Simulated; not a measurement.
# Si6Ta3Ba2Sb2Li2, a composed functional: a self-consistent calculation at fixed positions

Program: an electronic-structure code (development build), plane waves with its own PAW datasets. The cell is a stack of two films. It was generated, and needn't be a real material.

## Input

Lengths are in Å, energies in eV and positions fractional. Keys for the starting density, mixing and convergence are left out.

```yaml
crystal:
  lattice:
    - [4.75332, -0.070747, -0.017322]
    - [-2.437929, 4.228774, 0.033178]
    - [-0.058897, 0.096255, 16.474622]
  atoms:
    - { symbol: Si, position: [0.255892, 0.094771, 0.063576] }
    - { symbol: Si, position: [0.910542, 0.961924, 0.194527] }
    - { symbol: Si, position: [0.799471, 0.649443, 0.318938] }
    - { symbol: Si, position: [0.925954, 0.469366, 0.070596] }
    - { symbol: Si, position: [0.272154, 0.685171, 0.191515] }
    - { symbol: Si, position: [0.420466, 0.944202, 0.334158] }
    - { symbol: Ta, position: [0.587607, 0.794525, 0.067545] }
    - { symbol: Ta, position: [0.637916, 0.337795, 0.19238] }
    - { symbol: Ta, position: [0.138203, 0.344082, 0.31953] }
    - { symbol: Ba, position: [0.020238, 0.040096, 0.763115] }
    - { symbol: Ba, position: [0.01906, 0.034095, 0.48277] }
    - { symbol: Sb, position: [0.621276, 0.297534, 0.903481] }
    - { symbol: Sb, position: [0.403372, 0.756542, 0.625907] }
    - { symbol: Li, position: [0.363934, 0.703341, 0.900761] }
    - { symbol: Li, position: [0.716043, 0.375567, 0.624353] }
kpoints:
  mp_grid: { grid: [5, 4, 2], shift: [0.0, 0.5, 0.5] }
magnetization:
  spin_polarized: false
scf:
  occupations: { method: fermi_dirac }
  lower_state_search: "off"
hamiltonian:
  pseudopotentials: { kind: paw }
  xc: { exchange: r2scan, correlation: pbe }
basis:
  ecutwfc: 500
```

## Result

- Free energy: -59000.2866 eV per cell, -3933.3524 eV per atom (its zero depends on the PAW datasets)
- Energy extrapolated to zero smearing: -59000.1755 eV per cell
- Valence electrons: 119
- k-points at the start of the run: 20
- Spin: not polarised

Electrons near each atom are the smooth valence density's integral over a sphere (radii in Å: Si 1.40, Ta 1.40, Ba 1.40, Sb 1.40, Li 1.40). The spheres may overlap, only waves up to 11 Å⁻¹ are summed, and the values aren't ionic charges.

| Atom | Electrons |
|---|---|
| Si 1 | 3.45 |
| Si 2 | 3.86 |
| Si 3 | 3.67 |
| Si 4 | 3.70 |
| Si 5 | 3.95 |
| Si 6 | 3.45 |
| Ta 7 | 11.39 |
| Ta 8 | 11.59 |
| Ta 9 | 11.37 |
| Ba 10 | 7.37 |
| Ba 11 | 7.43 |
| Sb 12 | 13.16 |
| Sb 13 | 13.23 |
| Li 14 | 2.76 |
| Li 15 | 2.72 |

Long-wave Fourier components of the smooth valence density, as its integral over the cell times exp(-iG·r), in electrons:

| h k l | d, Å | Re | Im |
|---|---|---|---|
| 0 0 1 | 16.474 | 10.1 | -14.6 |
| 0 0 2 | 8.237 | -7.60 | -9.47 |
| 0 0 3 | 5.491 | 5.00 | 12.0 |
| 0 1 0 | 4.192 | 0.00 | -4.49 |
| 1 -1 0 | 4.187 | -2.87 | 6.34 |
| 0 0 4 | 4.118 | -17.0 | -3.09 |
| 1 0 0 | 4.083 | -14.0 | 3.91 |
| 0 1 1 | 4.074 | -12.2 | 1.70 |
| 1 -1 -1 | 4.070 | -5.47 | -7.30 |
| 0 1 -1 | 4.051 | 2.43 | -14.2 |
| 1 -1 1 | 4.047 | -3.08 | -15.6 |
| 1 0 -1 | 3.963 | -15.9 | 21.2 |
| 1 0 1 | 3.962 | -11.8 | 10.5 |
| 0 1 2 | 3.753 | 28.0 | 5.80 |

This state isn't known to be the ground state.
